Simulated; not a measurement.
# HgAg2I4, PBE: a self-consistent calculation at fixed positions

Program: an electronic-structure code (development build), plane waves with its own PAW datasets. The cell matches entry 1010459 of the Crystallography Open Database, at 1.012 times its volume per atom.

## Input

Lengths are in Å, energies in eV and positions fractional. Keys for the starting density, mixing and convergence are left out.

```yaml
crystal:
  lattice:
    - [6.366383, 0.0, 0.0]
    - [0.0, 6.366383, 0.0]
    - [0.0, 0.0, 6.366383]
  atoms:
    - { symbol: Hg, position: [0.0, 0.0, 0.0] }
    - { symbol: Ag, position: [0.0, 0.5, 0.5] }
    - { symbol: Ag, position: [0.5, 0.0, 0.5] }
    - { symbol: I, position: [0.27, 0.27, 0.225] }
    - { symbol: I, position: [0.27, 0.73, 0.775] }
    - { symbol: I, position: [0.73, 0.73, 0.225] }
    - { symbol: I, position: [0.73, 0.27, 0.775] }
kpoints:
  mp_grid: { grid: [3, 3, 3], shift: [0.0, 0.0, 0.0] }
magnetization:
  spin_polarized: false
scf:
  occupations: { method: gaussian, width: 0.2576 }
  lower_state_search: "off"
hamiltonian:
  pseudopotentials: { kind: paw }
  xc: pbe
basis:
  ecutwfc: 420
```

## Result

- Free energy: -59048.1367 eV per cell, -8435.4481 eV per atom (its zero depends on the PAW datasets)
- Energy extrapolated to zero smearing: -59048.1366 eV per cell
- Valence electrons: 126
- k-points at the start of the run: 6
- Spin: not polarised

Electrons near each atom are the smooth valence density's integral over a sphere (radii in Å: Hg 1.40, Ag 1.40, I 1.40). The spheres may overlap, only waves up to 11 Å⁻¹ are summed, and the values aren't ionic charges.

| Atom | Electrons |
|---|---|
| Hg 1 | 18.54 |
| Ag 2 | 17.97 |
| Ag 3 | 17.97 |
| I 4 | 15.09 |
| I 5 | 15.09 |
| I 6 | 15.09 |
| I 7 | 15.09 |

Long-wave Fourier components of the smooth valence density, as the integral over the cell of the density times exp(-iG·r), in electrons:

| h k l | d, Å | Re | Im |
|---|---|---|---|
| 0 0 1 | 6.366 | -7.26 | 0.00 |
| 0 1 0 | 6.366 | 10.3 | 0.00 |
| 1 0 0 | 6.366 | 10.3 | 0.00 |
| 0 1 1 | 4.502 | 14.8 | 0.00 |
| 0 1 -1 | 4.502 | 14.8 | 0.00 |
| 1 0 1 | 4.502 | 14.8 | 0.00 |
| 1 0 -1 | 4.502 | 14.8 | 0.00 |
| 1 1 0 | 4.502 | -14.5 | 0.00 |
| 1 -1 0 | 4.502 | -14.5 | 0.00 |
| 1 1 1 | 3.676 | 43.1 | 45.8 |
| 1 1 -1 | 3.676 | 43.1 | -45.8 |
| 1 -1 1 | 3.676 | 43.1 | -45.8 |
| 1 -1 -1 | 3.676 | 43.1 | 45.8 |
| 0 0 2 | 3.183 | -0.89 | 0.00 |

This state isn't known to be the ground state.
